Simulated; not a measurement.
# Y2FBr, r2SCAN with spin-orbit coupling: a self-consistent calculation at fixed positions

Program: an electronic-structure code (development build), plane waves with its own PAW datasets. The cell is a known structure type with other elements put in, at an estimated volume. It was generated, and needn't be a real material.

## Input

Lengths are in Å, energies in eV and positions fractional. Keys for the starting density, mixing and convergence are left out.

```yaml
crystal:
  lattice:
    - [3.845138, 0.0, 0.0]
    - [-1.922569, 3.329988, 0.0]
    - [0.0, -2.219989, 7.117797]
  atoms:
    - { symbol: "Y", position: [0.2277, 0.4554, 0.6831] }
    - { symbol: "Y", position: [0.7723, 0.5446, 0.3169] }
    - { symbol: F, position: [0.5, 0.0, 0.5] }
    - { symbol: Br, position: [0.0, 0.0, 0.0] }
kpoints:
  mp_grid: { grid: [6, 6, 3], shift: [0.0, 0.0, 0.5] }
magnetization:
  noncollinear: true
  spin_orbit: true
scf:
  occupations: { method: fermi_dirac }
hamiltonian:
  pseudopotentials: { kind: paw_fr }
  xc: r2scan
basis:
  ecutwfc: 500
```

## Result

- Free energy: -11312.9025 eV per cell, -2828.2256 eV per atom (its zero depends on the PAW datasets)
- Energy extrapolated to zero smearing: -11312.8610 eV per cell
- Valence electrons: 36
- k-points at the start of the run: 108 (the crystal's symmetry wasn't imposed)
- Spin: spinor wavefunctions, with every site's spin moment under 0.01 μB

Electrons near each atom are the smooth valence density's integral over a sphere (radii in Å: Y 1.40, F 0.96, Br 1.40). The spheres may overlap, only waves up to 11 Å⁻¹ are summed, and the values aren't ionic charges.

| Atom | Electrons |
|---|---|
| Y 1 | 8.85 |
| Y 2 | 8.85 |
| F 3 | 6.73 |
| Br 4 | 6.16 |

Long-wave Fourier components of the smooth valence density, as its integral over the cell times exp(-iG·r), in electrons:

| h k l | d, Å | Re | Im |
|---|---|---|---|
| 0 0 1 | 7.118 | -8.49 | 0.00 |
| 0 0 2 | 3.559 | 1.39 | 0.00 |
| 0 1 -1 | 3.290 | -0.47 | 0.00 |
| 1 0 0 | 3.290 | -0.47 | 0.00 |
| 1 -1 0 | 3.290 | -0.47 | 0.00 |
| 0 1 0 | 3.179 | -1.97 | 0.00 |
| 1 0 -1 | 3.179 | -1.97 | 0.00 |
| 1 -1 1 | 3.179 | -1.97 | 0.00 |
| 1 0 1 | 2.825 | 15.8 | 0.00 |
| 1 -1 -1 | 2.825 | 15.8 | 0.00 |
| 0 1 -2 | 2.825 | 15.8 | 0.00 |
| 0 1 1 | 2.626 | 2.66 | 0.00 |
| 1 0 -2 | 2.626 | 2.66 | 0.00 |
| 1 -1 2 | 2.626 | 2.66 | 0.00 |

This state isn't known to be the ground state.
